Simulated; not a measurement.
# Ge6Cd6Ba, PBE: a self-consistent calculation at fixed positions

Program: an electronic-structure code (development build), plane waves with its own PAW datasets. The system is an isolated atom, molecule or cluster in a periodic box.

## Input

Lengths are in Å, energies in eV and positions fractional. Keys for the starting density, mixing and convergence are left out.

```yaml
crystal:
  lattice:
    - [13.816593, 0.0, 0.0]
    - [0.0, 15.495503, 0.0]
    - [0.0, 0.0, 15.255367]
  atoms:
    - { symbol: Ge, position: [0.360727642, 0.501943563, 0.685920184] }
    - { symbol: Ge, position: [0.318299811, 0.522246592, 0.351096977] }
    - { symbol: Cd, position: [0.343978133, 0.661311152, 0.442994546] }
    - { symbol: Cd, position: [0.339594076, 0.366113936, 0.593193095] }
    - { symbol: Ge, position: [0.516373737, 0.716187404, 0.471641703] }
    - { symbol: Cd, position: [0.539197912, 0.562263893, 0.711719885] }
    - { symbol: Ge, position: [0.48616068, 0.283812596, 0.530696271] }
    - { symbol: Cd, position: [0.464431215, 0.443173676, 0.288280115] }
    - { symbol: Ba, position: [0.49949835, 0.501157986, 0.501840355] }
    - { symbol: Ge, position: [0.681700189, 0.480673141, 0.646753901] }
    - { symbol: Ge, position: [0.636390113, 0.499996525, 0.318856652] }
    - { symbol: Cd, position: [0.661616588, 0.637953337, 0.406538528] }
    - { symbol: Cd, position: [0.657961545, 0.342297235, 0.561325726] }
kpoints:
  mp_grid: { grid: [1, 1, 1], shift: [0.0, 0.0, 0.0] }
magnetization:
  spin_polarized: false
scf:
  occupations: { method: fermi_dirac }
  lower_state_search: "off"
hamiltonian:
  pseudopotentials: { kind: paw }
  xc: pbe
basis:
  ecutwfc: 420
```

## Result

- Free energy: -81231.9840 eV per cell, -6248.6142 eV per atom (its zero depends on the PAW datasets)
- Energy extrapolated to zero smearing: -81231.6190 eV per cell
- Valence electrons: 214
- k-points at the start of the run: 1
- Spin: not polarised

Electrons near each atom are the smooth valence density's integral over a sphere (radii in Å: Ge 1.40, Cd 1.40, Ba 1.40). The spheres may overlap, only waves up to 11 Å⁻¹ are summed, and the values aren't ionic charges.

| Atom | Electrons |
|---|---|
| Ge 1 | 12.63 |
| Ge 2 | 12.66 |
| Cd 3 | 18.75 |
| Cd 4 | 18.77 |
| Ge 5 | 12.68 |
| Cd 6 | 18.74 |
| Ge 7 | 12.66 |
| Cd 8 | 18.76 |
| Ba 9 | 7.43 |
| Ge 10 | 12.70 |
| Ge 11 | 12.68 |
| Cd 12 | 18.77 |
| Cd 13 | 18.77 |

Long-wave Fourier components of the smooth valence density, as its integral over the cell times exp(-iG·r), in electrons:

| h k l | d, Å | Re | Im |
|---|---|---|---|
| 0 1 0 | 15.495 | -154 | 1.69 |
| 0 0 1 | 15.255 | -143 | 0.83 |
| 1 0 0 | 13.817 | -146 | 0.68 |
| 0 1 1 | 10.871 | 112 | -1.66 |
| 0 1 -1 | 10.871 | 68.8 | -0.50 |
| 1 1 0 | 10.312 | 103 | -1.53 |
| 1 -1 0 | 10.312 | 103 | 0.84 |
| 1 0 1 | 10.241 | 92.0 | -0.99 |
| 1 0 -1 | 10.241 | 97.4 | -0.32 |
| 1 1 1 | 8.544 | -64.8 | 1.42 |
| 1 1 -1 | 8.544 | -55.8 | 0.99 |
| 1 -1 1 | 8.544 | -43.1 | -0.35 |
| 1 -1 -1 | 8.544 | -64.3 | -0.09 |
| 0 2 0 | 7.748 | 42.6 | -1.36 |

This state isn't known to be the ground state.
